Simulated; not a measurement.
# Sb6Ti4Cu2, PBE: a self-consistent calculation at fixed positions

Program: an electronic-structure code (development build), plane waves with its own PAW datasets. The cell is strained, with displaced atoms. It was generated, and needn't be a real material.

## Input

Lengths are in Å, energies in eV and positions fractional. Keys for the starting density, mixing and convergence are left out.

```yaml
crystal:
  lattice:
    - [7.874221, -0.006467, -0.03506]
    - [-0.003233, 3.947974, 0.006643]
    - [3.89849, 0.011402, 8.633103]
  atoms:
    - { symbol: Sb, position: [0.294596, 0.501352, 0.384125] }
    - { symbol: Sb, position: [0.807205, 0.517559, 0.383386] }
    - { symbol: Sb, position: [0.434396, 0.989732, 0.613376] }
    - { symbol: Sb, position: [0.946635, 0.992078, 0.611859] }
    - { symbol: Ti, position: [0.142909, 0.495197, 0.723145] }
    - { symbol: Ti, position: [0.625178, 0.481542, 0.733194] }
    - { symbol: Ti, position: [0.118911, 0.994397, 0.265489] }
    - { symbol: Ti, position: [0.620458, 0.998159, 0.272564] }
    - { symbol: Sb, position: [0.256187, 0.504425, 0.993064] }
    - { symbol: Sb, position: [0.756588, 0.489698, 0.003591] }
    - { symbol: Cu, position: [0.007266, 0.991143, 0.993144] }
    - { symbol: Cu, position: [0.502426, 0.998403, 0.995151] }
kpoints:
  mp_grid: { grid: [3, 5, 2], shift: [0.0, 0.0, 0.5] }
magnetization:
  spin_polarized: false
scf:
  occupations: { method: fermi_dirac }
  lower_state_search: "off"
hamiltonian:
  pseudopotentials: { kind: paw }
  xc: pbe
basis:
  ecutwfc: 420
```

## Result

- Free energy: -62158.6399 eV per cell, -5179.8867 eV per atom (its zero depends on the PAW datasets)
- Energy extrapolated to zero smearing: -62158.4757 eV per cell
- Valence electrons: 176
- k-points at the start of the run: 15
- Spin: not polarised

Electrons near each atom are the smooth valence density's integral over a sphere (radii in Å: Sb 1.40, Ti 1.40, Cu 1.40). The spheres may overlap, only waves up to 11 Å⁻¹ are summed, and the values aren't ionic charges.

| Atom | Electrons |
|---|---|
| Sb 1 | 13.11 |
| Sb 2 | 13.12 |
| Sb 3 | 13.15 |
| Sb 4 | 13.09 |
| Ti 5 | 10.68 |
| Ti 6 | 10.60 |
| Ti 7 | 10.65 |
| Ti 8 | 10.62 |
| Sb 9 | 13.11 |
| Sb 10 | 13.07 |
| Cu 11 | 18.38 |
| Cu 12 | 18.35 |

Long-wave Fourier components of the smooth valence density, as its integral over the cell times exp(-iG·r), in electrons:

| h k l | d, Å | Re | Im |
|---|---|---|---|
| 0 0 1 | 8.650 | 16.8 | 1.11 |
| 1 0 0 | 7.191 | 0.58 | -2.57 |
| 1 0 1 | 7.143 | 1.08 | -0.68 |
| 1 0 -1 | 4.672 | -2.85 | 1.84 |
| 1 0 2 | 4.633 | 0.46 | -0.33 |
| 0 0 2 | 4.325 | 26.2 | 2.44 |
| 0 1 0 | 3.948 | 10.8 | 2.31 |
| 2 0 1 | 3.937 | 10.6 | 3.16 |
| 0 1 1 | 3.596 | 12.5 | -5.93 |
| 2 0 0 | 3.595 | 8.81 | -7.06 |
| 0 1 -1 | 3.587 | 9.38 | 3.86 |
| 2 0 2 | 3.571 | 13.4 | 6.58 |
| 1 -1 0 | 3.465 | -0.53 | -1.70 |
| 1 1 0 | 3.457 | 0.90 | 1.43 |

This state isn't known to be the ground state.
